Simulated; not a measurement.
# Ce2O6B2, a composed functional: a self-consistent calculation at fixed positions

Program: an electronic-structure code (development build), plane waves with its own PAW datasets. The cell is a slab in vacuum. It was generated, and needn't be a real material.

## Input

Lengths are in Å, energies in eV and positions fractional. Keys for the starting density, mixing and convergence are left out.

```yaml
crystal:
  lattice:
    - [4.224652, 0.0, 0.0]
    - [1.890167, -6.148652, 0.0]
    - [0.0, 0.0, 17.90075]
  atoms:
    - { symbol: Ce, position: [0.630954, 0.205674, 0.180047] }
    - { symbol: Ce, position: [0.376402, 0.770808, 0.035373] }
    - { symbol: O, position: [0.295335, 0.624756, 0.177585] }
    - { symbol: O, position: [0.692036, 0.376189, 0.031507] }
    - { symbol: B, position: [0.992689, 0.780821, 0.180062] }
    - { symbol: B, position: [0.012772, 0.206434, 0.036205] }
    - { symbol: O, position: [0.839496, 0.815373, 0.112169] }
    - { symbol: O, position: [0.155452, 0.174846, 0.258298] }
    - { symbol: O, position: [0.164882, 0.176903, 0.100704] }
    - { symbol: O, position: [0.838936, 0.815936, 0.243574] }
kpoints:
  mp_grid: { grid: [5, 3, 1], shift: [0.0, 0.5, 0.0] }
magnetization:
  spin_polarized: false
scf:
  occupations: { method: methfessel_paxton, width: 0.0196 }
  lower_state_search: "off"
hamiltonian:
  pseudopotentials: { kind: paw }
  xc: { exchange: { slater: 0.6, rpbe: 0.4 }, correlation: pbe }
basis:
  ecutwfc: 420
```

## Result

- Free energy: -16505.0521 eV per cell, -1650.5052 eV per atom (its zero depends on the PAW datasets)
- Energy extrapolated to zero smearing: -16505.0518 eV per cell
- Valence electrons: 66
- k-points at the start of the run: 8
- Spin: not polarised

Electrons near each atom are the smooth valence density's integral over a sphere (radii in Å: Ce 1.40, O 0.95, B 1.15). The spheres may overlap, only waves up to 11 Å⁻¹ are summed, and the values aren't ionic charges.

| Atom | Electrons |
|---|---|
| Ce 1 | 9.09 |
| Ce 2 | 9.19 |
| O 3 | 5.71 |
| O 4 | 5.65 |
| B 5 | 5.84 |
| B 6 | 4.26 |
| O 7 | 5.79 |
| O 8 | 5.33 |
| O 9 | 5.83 |
| O 10 | 5.73 |

Long-wave Fourier components of the smooth valence density, as its integral over the cell times exp(-iG·r), in electrons:

| h k l | d, Å | Re | Im |
|---|---|---|---|
| 0 0 1 | 17.901 | 37.8 | -42.4 |
| 0 0 2 | 8.950 | -3.79 | -33.8 |
| 0 1 0 | 6.149 | 6.46 | 0.41 |
| 0 0 3 | 5.967 | -7.23 | -5.30 |
| 0 1 1 | 5.815 | 0.31 | -4.75 |
| 0 1 -1 | 5.815 | 1.66 | 8.03 |
| 0 1 2 | 5.068 | -3.84 | -0.50 |
| 0 1 -2 | 5.068 | -6.11 | 4.45 |
| 0 0 4 | 4.475 | 7.66 | -1.97 |
| 0 1 3 | 4.282 | -0.78 | 1.37 |
| 0 1 -3 | 4.282 | -3.46 | -1.72 |
| 1 0 0 | 4.038 | 1.98 | -0.06 |
| 1 1 0 | 3.950 | 6.08 | 0.19 |
| 1 0 1 | 3.939 | -2.23 | -3.97 |

This state isn't known to be the ground state.
